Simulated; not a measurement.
# Ba3In2Cl4, r2SCAN with spin-orbit coupling: a self-consistent calculation at fixed positions

Program: an electronic-structure code (development build), plane waves with its own PAW datasets. The cell is a known structure type with other elements put in, then strained and with its atoms displaced. It was generated, and needn't be a real material.

## Input

Lengths are in Å, energies in eV and positions fractional. Keys for the starting density, mixing and convergence are left out.

```yaml
crystal:
  lattice:
    - [0.00162, 4.816099, 0.008813]
    - [8.891279, -2.405045, -0.052123]
    - [2.923467, -0.01195, -7.050881]
  atoms:
    - { symbol: Ba, position: [0.146666, 0.322731, 0.376348] }
    - { symbol: Ba, position: [0.901114, 0.757486, 0.574285] }
    - { symbol: Ba, position: [0.004633, 0.009353, 0.997209] }
    - { symbol: In, position: [0.270512, 0.652788, 0.978481] }
    - { symbol: In, position: [0.626768, 0.299019, 0.032181] }
    - { symbol: Cl, position: [0.147456, 0.392009, 0.828537] }
    - { symbol: Cl, position: [0.773667, 0.564768, 0.184833] }
    - { symbol: Cl, position: [0.462814, 0.98489, 0.664686] }
    - { symbol: Cl, position: [0.491909, 0.994956, 0.333928] }
kpoints:
  mp_grid: { grid: [4, 3, 3], shift: [0.0, 0.5, 0.5] }
magnetization:
  noncollinear: true
  spin_orbit: true
scf:
  occupations: { method: methfessel_paxton, width: 0.2018 }
hamiltonian:
  pseudopotentials: { kind: paw_fr }
  xc: r2scan
basis:
  ecutwfc: 500
```

## Result

- Free energy: -33399.3485 eV per cell, -3711.0387 eV per atom (its zero depends on the PAW datasets)
- Energy extrapolated to zero smearing: -33399.3482 eV per cell
- Valence electrons: 84
- k-points at the start of the run: 19
- Spin: spinor wavefunctions, with every site's spin moment under 0.01 μB

Electrons near each atom are the smooth valence density's integral over a sphere (radii in Å: Ba 1.40, In 1.40, Cl 1.28). The spheres may overlap, only waves up to 11 Å⁻¹ are summed, and the values aren't ionic charges.

| Atom | Electrons |
|---|---|
| Ba 1 | 7.35 |
| Ba 2 | 7.33 |
| Ba 3 | 7.34 |
| In 4 | 11.46 |
| In 5 | 11.45 |
| Cl 6 | 6.23 |
| Cl 7 | 6.25 |
| Cl 8 | 6.25 |
| Cl 9 | 6.28 |

Long-wave Fourier components of the smooth valence density, as its integral over the cell times exp(-iG·r), in electrons:

| h k l | d, Å | Re | Im |
|---|---|---|---|
| 0 1 0 | 8.196 | -3.48 | -1.91 |
| 0 0 1 | 7.035 | 17.3 | -2.87 |
| 0 1 1 | 6.799 | -17.3 | -1.56 |
| 1 0 0 | 4.623 | -0.67 | -4.84 |
| 1 -1 0 | 4.618 | -9.09 | -2.01 |
| 0 1 -1 | 4.538 | -5.55 | -6.81 |
| 0 2 1 | 4.350 | -4.40 | -9.00 |
| 0 2 0 | 4.098 | -0.29 | 3.14 |
| 1 -1 -1 | 4.077 | 0.35 | 0.58 |
| 1 0 1 | 4.066 | 4.94 | 1.22 |
| 0 1 2 | 3.813 | 4.74 | -0.60 |
| 1 0 -1 | 3.688 | -8.56 | -4.60 |
| 1 -1 1 | 3.675 | -10.0 | -1.60 |
| 1 1 0 | 3.617 | -1.98 | 6.23 |

A later search on this cell and these settings reached a lower state, so the state above isn't the ground state.
